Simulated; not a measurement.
# Ag2ErSb, BLYP: a self-consistent calculation at fixed positions

Program: an electronic-structure code (development build), plane waves with its own PAW datasets. The cell is a known structure type with other elements put in, then strained and with its atoms displaced. It was generated, and needn't be a real material.

## Input

Lengths are in Å, energies in eV and positions fractional. Keys for the starting density, mixing and convergence are left out.

```yaml
crystal:
  lattice:
    - [-0.027298, 3.607756, 3.509639]
    - [3.497948, 0.047008, 3.435333]
    - [3.544347, 3.579849, 0.000609]
  atoms:
    - { symbol: Ag, position: [0.226582, 0.238874, 0.23327] }
    - { symbol: Ag, position: [0.759686, 0.772882, 0.736578] }
    - { symbol: Er, position: [0.985805, 0.000401, 0.022165] }
    - { symbol: Sb, position: [0.531256, 0.501657, 0.495219] }
kpoints:
  mp_grid: { grid: [5, 5, 5], shift: [0.0, 0.0, 0.0] }
magnetization:
  spin_polarized: false
scf:
  occupations: { method: fermi_dirac }
  lower_state_search: "off"
hamiltonian:
  pseudopotentials: { kind: paw }
  xc: blyp
basis:
  ecutwfc: 420
```

## Result

- Free energy: -33822.5217 eV per cell, -8455.6304 eV per atom (its zero depends on the PAW datasets)
- Energy extrapolated to zero smearing: -33822.2484 eV per cell
- Valence electrons: 75
- k-points at the start of the run: 63
- Spin: not polarised

Electrons near each atom are the smooth valence density's integral over a sphere (radii in Å: Ag 1.40, Er 1.40, Sb 1.40). The spheres may overlap, only waves up to 11 Å⁻¹ are summed, and the values aren't ionic charges.

| Atom | Electrons |
|---|---|
| Ag 1 | 18.16 |
| Ag 2 | 18.15 |
| Er 3 | 20.09 |
| Sb 4 | 13.14 |

Long-wave Fourier components of the smooth valence density, as its integral over the cell times exp(-iG·r), in electrons:

| h k l | d, Å | Re | Im |
|---|---|---|---|
| 1 0 0 | 4.121 | 9.43 | 3.84 |
| 1 1 1 | 4.077 | -0.30 | 0.36 |
| 0 0 1 | 4.077 | 6.28 | -2.69 |
| 0 1 0 | 4.005 | 9.29 | -0.04 |
| 1 0 1 | 3.570 | -1.71 | -6.35 |
| 0 1 1 | 3.534 | -1.93 | -3.70 |
| 1 1 0 | 3.471 | -1.67 | -0.81 |
| 1 1 2 | 2.519 | 40.9 | 0.59 |
| 2 1 1 | 2.515 | 40.3 | 0.71 |
| 1 -1 0 | 2.504 | 41.8 | 1.53 |
| 1 0 -1 | 2.503 | 41.3 | 0.11 |
| 0 1 -1 | 2.462 | 40.9 | -1.37 |
| 1 2 1 | 2.451 | 39.8 | -0.76 |
| 2 0 1 | 2.159 | 1.31 | 1.97 |

This state isn't known to be the ground state.
